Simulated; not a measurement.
# Si4Ir4Mn2, r2SCAN: a self-consistent calculation at fixed positions

Program: an electronic-structure code (development build), plane waves with its own PAW datasets. The cell is a known structure type with other elements put in, at an estimated volume. It was generated, and needn't be a real material.

## Input

Lengths are in Å, energies in eV and positions fractional. Keys for the starting density, mixing and convergence are left out.

```yaml
crystal:
  lattice:
    - [0.0, 4.689817, 3.01879]
    - [0.0, -4.689817, 3.01879]
    - [5.356922, 0.0, -3.01879]
  atoms:
    - { symbol: Si, position: [0.699, 0.801, 0.25] }
    - { symbol: Si, position: [0.051, 0.449, 0.25] }
    - { symbol: Si, position: [0.301, 0.199, 0.75] }
    - { symbol: Si, position: [0.949, 0.551, 0.75] }
    - { symbol: Ir, position: [0.74475, 0.49475, 0.9895] }
    - { symbol: Ir, position: [0.00525, 0.75525, 0.5105] }
    - { symbol: Ir, position: [0.25525, 0.50525, 0.0105] }
    - { symbol: Ir, position: [0.99475, 0.24475, 0.4895] }
    - { symbol: Mn, position: [0.375, 0.125, 0.25] }
    - { symbol: Mn, position: [0.625, 0.875, 0.75] }
kpoints:
  mp_grid: { grid: [4, 4, 4], shift: [0.5, 0.5, 0.0] }
magnetization:
  spin_polarized: false
scf:
  occupations: { method: fermi_dirac }
  lower_state_search: "off"
hamiltonian:
  pseudopotentials: { kind: paw }
  xc: r2scan
basis:
  ecutwfc: 500
```

## Result

- Free energy: -58149.8582 eV per cell, -5814.9858 eV per atom (its zero depends on the PAW datasets)
- Energy extrapolated to zero smearing: -58149.6598 eV per cell
- Valence electrons: 114
- k-points at the start of the run: 15
- Spin: not polarised

Electrons near each atom are the smooth valence density's integral over a sphere (radii in Å: Si 1.40, Ir 1.40, Mn 1.40). The spheres may overlap, only waves up to 11 Å⁻¹ are summed, and the values aren't ionic charges.

| Atom | Electrons |
|---|---|
| Si 1 | 5.40 |
| Si 2 | 5.40 |
| Si 3 | 5.40 |
| Si 4 | 5.40 |
| Ir 5 | 17.01 |
| Ir 6 | 17.01 |
| Ir 7 | 17.01 |
| Ir 8 | 17.01 |
| Mn 9 | 13.87 |
| Mn 10 | 13.87 |

Long-wave Fourier components of the smooth valence density, as its integral over the cell times exp(-iG·r), in electrons:

| h k l | d, Å | Re | Im |
|---|---|---|---|
| 0 1 0 | 4.588 | -11.0 | 0.00 |
| 0 1 -1 | 4.588 | -11.0 | 0.00 |
| 1 0 0 | 4.588 | 11.0 | 0.00 |
| 1 0 -1 | 4.588 | -11.0 | 0.00 |
| 1 -1 1 | 3.529 | -15.7 | 0.00 |
| 1 -1 -1 | 3.529 | 15.7 | 0.00 |
| 0 1 1 | 2.921 | -34.5 | 0.00 |
| 0 1 -2 | 2.921 | -34.5 | 0.00 |
| 1 0 1 | 2.921 | -34.5 | 0.00 |
| 1 0 -2 | 2.921 | 34.5 | 0.00 |
| 1 -2 0 | 2.688 | -1.52 | 0.00 |
| 1 -2 1 | 2.688 | 1.52 | 0.00 |
| 2 -1 0 | 2.688 | 1.52 | 0.00 |
| 2 -1 -1 | 2.688 | 1.52 | 0.00 |

This state isn't known to be the ground state.
